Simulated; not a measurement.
# Zn2Ni2Cu4, r2SCAN +U with spin-orbit coupling: a self-consistent calculation at fixed positions

Program: an electronic-structure code (development build), plane waves with its own PAW datasets. The cell matches entry 2310325 of the Crystallography Open Database, at 1.017 times its volume per atom.

## Input

Lengths are in Å, energies in eV and positions fractional. Keys for the starting density, mixing and convergence are left out.

```yaml
crystal:
  lattice:
    - [3.655061, 0.0, 0.0]
    - [0.0, 3.655061, 0.0]
    - [0.0, 0.0, 7.310122]
  atoms:
    - { symbol: Zn, position: [0.5, 0.5, 0.0] }
    - { symbol: Zn, position: [0.5, 0.5, 0.5] }
    - { symbol: Ni, position: [0.0, 0.0, 0.0], spin: 2, spin_axis: [0.0, 0.0, 1.0] }
    - { symbol: Ni, position: [0.0, 0.0, 0.5], spin: 2, spin_axis: [0.0, 0.0, 1.0] }
    - { symbol: Cu, position: [0.0, 0.5, 0.25], spin: 1, spin_axis: [0.0, 0.0, 1.0] }
    - { symbol: Cu, position: [0.0, 0.5, 0.75], spin: 1, spin_axis: [0.0, 0.0, 1.0] }
    - { symbol: Cu, position: [0.5, 0.0, 0.25], spin: 1, spin_axis: [0.0, 0.0, 1.0] }
    - { symbol: Cu, position: [0.5, 0.0, 0.75], spin: 1, spin_axis: [0.0, 0.0, 1.0] }
kpoints:
  mp_grid: { grid: [5, 5, 3], shift: [0.0, 0.0, 0.5] }
magnetization:
  noncollinear: true
  spin_orbit: true
scf:
  occupations: { method: fermi_dirac }
hamiltonian:
  pseudopotentials: { kind: paw_fr }
  xc: r2scan
  hubbard:
    projectors: all-electron-ortho-atomic
    sites:
      - { species: Cu, l: d, u: 2.37, j: 0.48 }
      - { species: Ni, l: d, u: 6.77, j: 0.67 }
basis:
  ecutwfc: 500
```

## Result

- Free energy: -44849.3181 eV per cell, -5606.1648 eV per atom (its zero depends on the PAW datasets)
- Energy extrapolated to zero smearing: -44849.2864 eV per cell
- Valence electrons: 136
- k-points at the start of the run: 75 (the crystal's symmetry wasn't imposed)
- Spin: spinor wavefunctions
- Total spin moment of the cell: about (0.0, 0.0, 2.0) μB

Electrons near each atom are the smooth valence density's integral over a sphere (radii in Å: Zn 1.40, Ni 1.38, Cu 1.40). The spheres may overlap, only waves up to 11 Å⁻¹ are summed, and the values aren't ionic charges. The spin moments are the program's own, under a smooth weight round each atom that overlaps its neighbours', so an atom can show some of a neighbour's spin and they needn't add up to the total.

| Atom | Electrons | Spin moment (x, y, z), μB |
|---|---|---|
| Zn 1 | 11.62 | 0.00, 0.00, 0.00 |
| Zn 2 | 11.62 | 0.00, 0.00, 0.00 |
| Ni 3 | 17.70 | 0.00, 0.00, 0.95 |
| Ni 4 | 17.70 | 0.00, 0.00, 0.95 |
| Cu 5 | 18.83 | 0.00, 0.00, 0.01 |
| Cu 6 | 18.83 | 0.00, 0.00, 0.01 |
| Cu 7 | 18.83 | 0.00, 0.00, 0.01 |
| Cu 8 | 18.83 | 0.00, 0.00, 0.01 |

Eigenvalues of the Hubbard occupation matrices (spin and orbital together):

- Ni 3 3d: 0.03 0.95 0.96 0.97 0.97 0.97 0.98 0.98 0.98 0.99
- Ni 4 3d: 0.03 0.95 0.96 0.97 0.97 0.97 0.98 0.98 0.98 0.99
- Cu 5 3d: 0.98 0.98 0.98 0.98 0.98 0.98 0.98 0.99 0.99 0.99
- Cu 6 3d: 0.98 0.98 0.98 0.98 0.98 0.98 0.98 0.99 0.99 0.99
- Cu 7 3d: 0.98 0.98 0.98 0.98 0.98 0.98 0.98 0.99 0.99 0.99
- Cu 8 3d: 0.98 0.98 0.98 0.98 0.98 0.98 0.98 0.99 0.99 0.99

Long-wave Fourier components of the smooth valence density, as its integral over the cell times exp(-iG·r), in electrons:

| h k l | d, Å | Re | Im |
|---|---|---|---|
| 0 0 2 | 3.655 | -14.9 | 0.00 |
| 0 1 0 | 3.655 | 10.9 | 0.00 |
| 1 0 0 | 3.655 | 10.9 | 0.00 |
| 0 1 2 | 2.584 | 9.78 | 0.00 |
| 0 1 -2 | 2.584 | 9.78 | 0.00 |
| 1 0 2 | 2.584 | 9.79 | 0.00 |
| 1 0 -2 | 2.584 | 9.79 | 0.00 |
| 1 1 0 | 2.584 | -13.6 | 0.00 |
| 1 -1 0 | 2.584 | -13.6 | 0.00 |
| 1 1 2 | 2.110 | 82.6 | 0.00 |
| 1 1 -2 | 2.110 | 82.6 | 0.00 |
| 1 -1 2 | 2.110 | 82.6 | 0.00 |
| 1 -1 -2 | 2.110 | 82.6 | 0.00 |
| 0 0 4 | 1.827 | 73.8 | 0.00 |

This state isn't known to be the ground state.
